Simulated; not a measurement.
# Cs2Pb2F6, r2SCAN: a self-consistent calculation at fixed positions

Program: an electronic-structure code (development build), plane waves with its own PAW datasets. The cell is strained, with displaced atoms. It was generated, and needn't be a real material.

## Input

Lengths are in Å, energies in eV and positions fractional. Keys for the starting density, mixing and convergence are left out.

```yaml
crystal:
  lattice:
    - [3.554588, 2.093708, 5.498013]
    - [-3.504259, 2.067054, 5.475743]
    - [0.002081, -4.0258, 5.437209]
  atoms:
    - { symbol: Cs, position: [0.273245, 0.213041, 0.233829] }
    - { symbol: Cs, position: [0.761524, 0.738816, 0.74005] }
    - { symbol: Pb, position: [0.002553, 0.003664, 0.003242] }
    - { symbol: Pb, position: [0.505658, 0.488137, 0.481802] }
    - { symbol: F, position: [0.82188, 0.68686, 0.275038] }
    - { symbol: F, position: [0.304334, 0.772257, 0.678007] }
    - { symbol: F, position: [0.678462, 0.254817, 0.790969] }
    - { symbol: F, position: [0.811738, 0.170465, 0.258355] }
    - { symbol: F, position: [0.175806, 0.255341, 0.802356] }
    - { symbol: F, position: [0.291053, 0.741474, 0.162788] }
kpoints:
  mp_grid: { grid: [3, 3, 3], shift: [0.5, 0.0, 0.0] }
magnetization:
  spin_polarized: false
scf:
  occupations: { method: fermi_dirac }
  lower_state_search: "off"
hamiltonian:
  pseudopotentials: { kind: paw }
  xc: r2scan
basis:
  ecutwfc: 500
```

## Result

- Free energy: -40080.8500 eV per cell, -4008.0850 eV per atom (its zero depends on the PAW datasets)
- Energy extrapolated to zero smearing: -40080.8500 eV per cell
- Valence electrons: 88
- k-points at the start of the run: 14
- Spin: not polarised

Electrons near each atom are the smooth valence density's integral over a sphere (radii in Å: Cs 1.40, Pb 1.40, F 0.96). The spheres may overlap, only waves up to 11 Å⁻¹ are summed, and the values aren't ionic charges.

| Atom | Electrons |
|---|---|
| Cs 1 | 6.67 |
| Cs 2 | 6.67 |
| Pb 3 | 12.03 |
| Pb 4 | 11.71 |
| F 5 | 6.67 |
| F 6 | 6.68 |
| F 7 | 6.68 |
| F 8 | 6.74 |
| F 9 | 6.73 |
| F 10 | 6.70 |

Long-wave Fourier components of the smooth valence density, as the integral over the cell of the density times exp(-iG·r), in electrons:

| h k l | d, Å | Re | Im |
|---|---|---|---|
| 1 0 0 | 5.769 | 1.22 | -0.23 |
| 0 1 0 | 5.716 | 1.86 | -0.61 |
| 0 0 1 | 5.692 | 3.44 | -1.61 |
| 1 1 1 | 5.470 | 3.29 | -2.05 |
| 1 1 0 | 4.937 | 21.9 | -3.77 |
| 1 0 1 | 4.884 | 21.2 | -7.25 |
| 0 1 1 | 4.879 | 21.9 | -4.75 |
| 1 0 -1 | 3.538 | 13.9 | 0.49 |
| 1 -1 0 | 3.529 | 13.3 | 0.36 |
| 0 1 -1 | 3.515 | 13.1 | -3.47 |
| 2 1 1 | 3.431 | 15.0 | -6.87 |
| 1 2 1 | 3.407 | 12.4 | 2.86 |
| 1 1 2 | 3.380 | 13.9 | -6.70 |
| 1 1 -1 | 3.010 | -1.16 | 0.82 |

This state isn't known to be the ground state.
